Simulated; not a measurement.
# I6Tl2Re2, a composed functional: a self-consistent calculation at fixed positions

Program: an electronic-structure code (development build), plane waves with its own PAW datasets. The cell is a known structure type with other elements put in, then strained and with its atoms displaced. It was generated, and needn't be a real material.

## Input

Lengths are in Å, energies in eV and positions fractional. Keys for the starting density, mixing and convergence are left out.

```yaml
crystal:
  lattice:
    - [4.550942, 0.046163, -0.005124]
    - [2.201186, -7.471783, -0.151494]
    - [0.013135, -0.237271, -11.659781]
  atoms:
    - { symbol: I, position: [0.91784, 0.190806, 0.746605] }
    - { symbol: I, position: [0.993876, 0.860828, 0.242155] }
    - { symbol: Tl, position: [0.261988, 0.504698, 0.738604] }
    - { symbol: Tl, position: [0.692449, 0.482976, 0.267101] }
    - { symbol: I, position: [0.683238, 0.703809, 0.921435] }
    - { symbol: I, position: [0.337459, 0.289367, 0.447024] }
    - { symbol: I, position: [0.36399, 0.29074, 0.060821] }
    - { symbol: I, position: [0.673729, 0.701877, 0.534872] }
    - { symbol: Re, position: [0.987495, 0.991445, 0.009878] }
    - { symbol: Re, position: [0.063876, 0.974443, 0.513259] }
kpoints:
  mp_grid: { grid: [4, 3, 2], shift: [0.0, 0.5, 0.0] }
magnetization:
  spin_polarized: false
scf:
  occupations: { method: cold, width: 0.0611 }
  lower_state_search: "off"
hamiltonian:
  pseudopotentials: { kind: paw }
  xc: { exchange: r2scan, correlation: pbe }
basis:
  ecutwfc: 500
```

## Result

- Free energy: -89829.0221 eV per cell, -8982.9022 eV per atom (its zero depends on the PAW datasets)
- Energy extrapolated to zero smearing: -89829.0184 eV per cell
- Valence electrons: 158
- k-points at the start of the run: 14
- Spin: not polarised

Electrons near each atom are the smooth valence density's integral over a sphere (radii in Å: I 1.40, Tl 1.40, Re 1.40). The spheres may overlap, only waves up to 11 Å⁻¹ are summed, and the values aren't ionic charges.

| Atom | Electrons |
|---|---|
| I 1 | 15.03 |
| I 2 | 15.03 |
| Tl 3 | 11.15 |
| Tl 4 | 11.12 |
| I 5 | 15.02 |
| I 6 | 15.05 |
| I 7 | 15.01 |
| I 8 | 15.02 |
| Re 9 | 12.94 |
| Re 10 | 12.97 |

Long-wave Fourier components of the smooth valence density, as its integral over the cell times exp(-iG·r), in electrons:

| h k l | d, Å | Re | Im |
|---|---|---|---|
| 0 0 1 | 11.653 | -3.53 | 0.23 |
| 0 1 0 | 7.489 | 2.63 | -0.95 |
| 0 1 1 | 6.419 | 6.65 | -5.76 |
| 0 1 -1 | 6.188 | -0.74 | 2.95 |
| 0 0 2 | 5.826 | 17.8 | -0.07 |
| 0 1 2 | 4.691 | 11.9 | -1.79 |
| 0 1 -2 | 4.511 | 21.6 | 10.4 |
| 1 0 0 | 4.378 | 14.5 | 5.37 |
| 1 1 0 | 4.330 | 8.93 | 4.29 |
| 1 0 -1 | 4.111 | 4.30 | 2.67 |
| 1 0 1 | 4.087 | -1.74 | 7.76 |
| 1 1 1 | 4.078 | 15.8 | 5.62 |
| 1 1 -1 | 4.040 | -11.9 | 9.03 |
| 0 0 3 | 3.884 | -6.38 | -1.57 |

This state isn't known to be the ground state.
